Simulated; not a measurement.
# Pb2Se2S, r2SCAN: a self-consistent calculation at fixed positions

Program: an electronic-structure code (development build), plane waves with its own PAW datasets. The cell is a crystal's, with a point defect. It was generated, and needn't be a real material.

## Input

Lengths are in Å, energies in eV and positions fractional. Keys for the starting density, mixing and convergence are left out.

```yaml
crystal:
  lattice:
    - [4.690323, 0.089994, 0.25101]
    - [-2.267224, 4.138748, -0.154447]
    - [0.409788, -0.05456, 7.607251]
  atoms:
    - { symbol: Pb, position: [0.339693, 0.678451, 0.997371] }
    - { symbol: Pb, position: [0.665951, 0.338054, 0.501396] }
    - { symbol: Se, position: [0.335807, 0.663695, 0.390607] }
    - { symbol: Se, position: [0.689826, 0.355082, 0.886077] }
    - { symbol: S, position: [0.020295, 0.028223, 0.786509] }
kpoints:
  mp_grid: { grid: [4, 4, 3], shift: [0.5, 0.5, 0.0] }
magnetization:
  spin_polarized: false
scf:
  occupations: { method: gaussian, width: 0.029 }
  lower_state_search: "off"
hamiltonian:
  pseudopotentials: { kind: paw }
  xc: r2scan
basis:
  ecutwfc: 500
```

## Result

- Free energy: -35704.1459 eV per cell, -7140.8292 eV per atom (its zero depends on the PAW datasets)
- Energy extrapolated to zero smearing: -35704.1447 eV per cell
- Valence electrons: 66
- k-points at the start of the run: 24
- Spin: not polarised

Electrons near each atom are the smooth valence density's integral over a sphere (radii in Å: Pb 1.40, Se 1.40, S 1.32). The spheres may overlap, only waves up to 11 Å⁻¹ are summed, and the values aren't ionic charges.

| Atom | Electrons |
|---|---|
| Pb 1 | 11.90 |
| Pb 2 | 11.87 |
| Se 3 | 15.01 |
| Se 4 | 14.95 |
| S 5 | 5.12 |

Long-wave Fourier components of the smooth valence density, as its integral over the cell times exp(-iG·r), in electrons:

| h k l | d, Å | Re | Im |
|---|---|---|---|
| 0 0 1 | 7.574 | 0.87 | 5.79 |
| 0 1 0 | 4.181 | -20.0 | 0.74 |
| 1 0 0 | 4.145 | -17.5 | 0.47 |
| 1 -1 0 | 4.010 | -18.0 | 0.20 |
| 0 0 2 | 3.787 | 19.2 | 26.1 |
| 1 0 1 | 3.777 | -11.8 | 5.71 |
| 1 -1 1 | 3.701 | 13.6 | 2.07 |
| 0 1 -1 | 3.687 | -12.7 | -2.27 |
| 0 1 1 | 3.634 | 14.3 | 2.38 |
| 1 0 -1 | 3.510 | 15.3 | -2.61 |
| 1 -1 -1 | 3.405 | -13.0 | -3.75 |
| 1 0 2 | 2.925 | -11.7 | -8.25 |
| 1 -1 2 | 2.903 | -11.7 | -9.04 |
| 0 1 -2 | 2.831 | -9.89 | 11.9 |

This state isn't known to be the ground state.
